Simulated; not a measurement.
# B4COCl6, a composed functional: a self-consistent calculation at fixed positions

Program: an electronic-structure code (development build), plane waves with its own PAW datasets. The cell is a known structure type with other elements put in, at an estimated volume, with no exact symmetry. It was generated, and needn't be a real material.

## Input

Lengths are in Å, energies in eV and positions fractional. Keys for the starting density, mixing and convergence are left out.

```yaml
crystal:
  lattice:
    - [5.58347793, 3.22500544, 2.71958363]
    - [-5.49844573, 3.32291601, 2.40748226]
    - [0.12730883, -6.57802163, 2.60184658]
  atoms:
    - { symbol: B, position: [0.282181, 0.273872, 0.264472] }
    - { symbol: B, position: [0.316735, 0.302219, 0.075541] }
    - { symbol: B, position: [0.049255, 0.304111, 0.303547] }
    - { symbol: B, position: [0.310119, 0.076441, 0.323313] }
    - { symbol: C, position: [0.50618, 0.499522, 0.503454] }
    - { symbol: O, position: [0.650389, 0.655644, 0.643979] }
    - { symbol: Cl, position: [0.107992, 0.128509, 0.794111] }
    - { symbol: Cl, position: [0.795729, 0.123702, 0.121398] }
    - { symbol: Cl, position: [0.120485, 0.808489, 0.129758] }
    - { symbol: Cl, position: [0.541178, 0.543009, 0.083539] }
    - { symbol: Cl, position: [0.079584, 0.539102, 0.545155] }
    - { symbol: Cl, position: [0.543259, 0.077083, 0.532115] }
kpoints:
  mp_grid: { grid: [3, 3, 3], shift: [0.0, 0.0, 0.0] }
magnetization:
  spin_polarized: false
scf:
  occupations: { method: fermi_dirac }
  lower_state_search: "off"
hamiltonian:
  pseudopotentials: { kind: paw }
  xc: { exchange: r2scan, correlation: pbe }
basis:
  ecutwfc: 500
```

## Result

- Free energy: -7953.8003 eV per cell, -662.8167 eV per atom (its zero depends on the PAW datasets)
- Energy extrapolated to zero smearing: -7953.8003 eV per cell
- Valence electrons: 64
- k-points at the start of the run: 14
- Spin: not polarised

Electrons near each atom are the smooth valence density's integral over a sphere (radii in Å: B 1.15, C 1.06, O 0.95, Cl 1.28). The spheres may overlap, only waves up to 11 Å⁻¹ are summed, and the values aren't ionic charges.

| Atom | Electrons |
|---|---|
| B 1 | 3.74 |
| B 2 | 3.18 |
| B 3 | 3.26 |
| B 4 | 3.29 |
| C 5 | 4.80 |
| O 6 | 6.00 |
| Cl 7 | 6.31 |
| Cl 8 | 6.44 |
| Cl 9 | 6.41 |
| Cl 10 | 6.27 |
| Cl 11 | 6.32 |
| Cl 12 | 6.29 |

Long-wave Fourier components of the smooth valence density, as its integral over the cell times exp(-iG·r), in electrons:

| h k l | d, Å | Re | Im |
|---|---|---|---|
| 1 0 0 | 6.146 | -2.29 | -4.79 |
| 0 0 1 | 6.097 | -3.08 | -6.28 |
| 0 1 0 | 5.897 | -2.04 | -5.93 |
| 0 1 -1 | 5.691 | 8.68 | 0.03 |
| 1 0 -1 | 5.606 | 8.84 | -0.96 |
| 1 -1 0 | 5.534 | 8.87 | 0.48 |
| 1 -1 1 | 4.213 | 6.34 | 3.99 |
| 1 1 -1 | 4.139 | 7.64 | 4.24 |
| 1 -1 -1 | 3.991 | 8.47 | -3.62 |
| 1 0 1 | 3.653 | 1.24 | -0.75 |
| 1 1 0 | 3.585 | 1.33 | -1.80 |
| 0 1 1 | 3.526 | 0.97 | -2.21 |
| 0 1 -2 | 3.394 | -14.0 | -1.53 |
| 2 -1 0 | 3.343 | -14.1 | 1.56 |

This state isn't known to be the ground state.
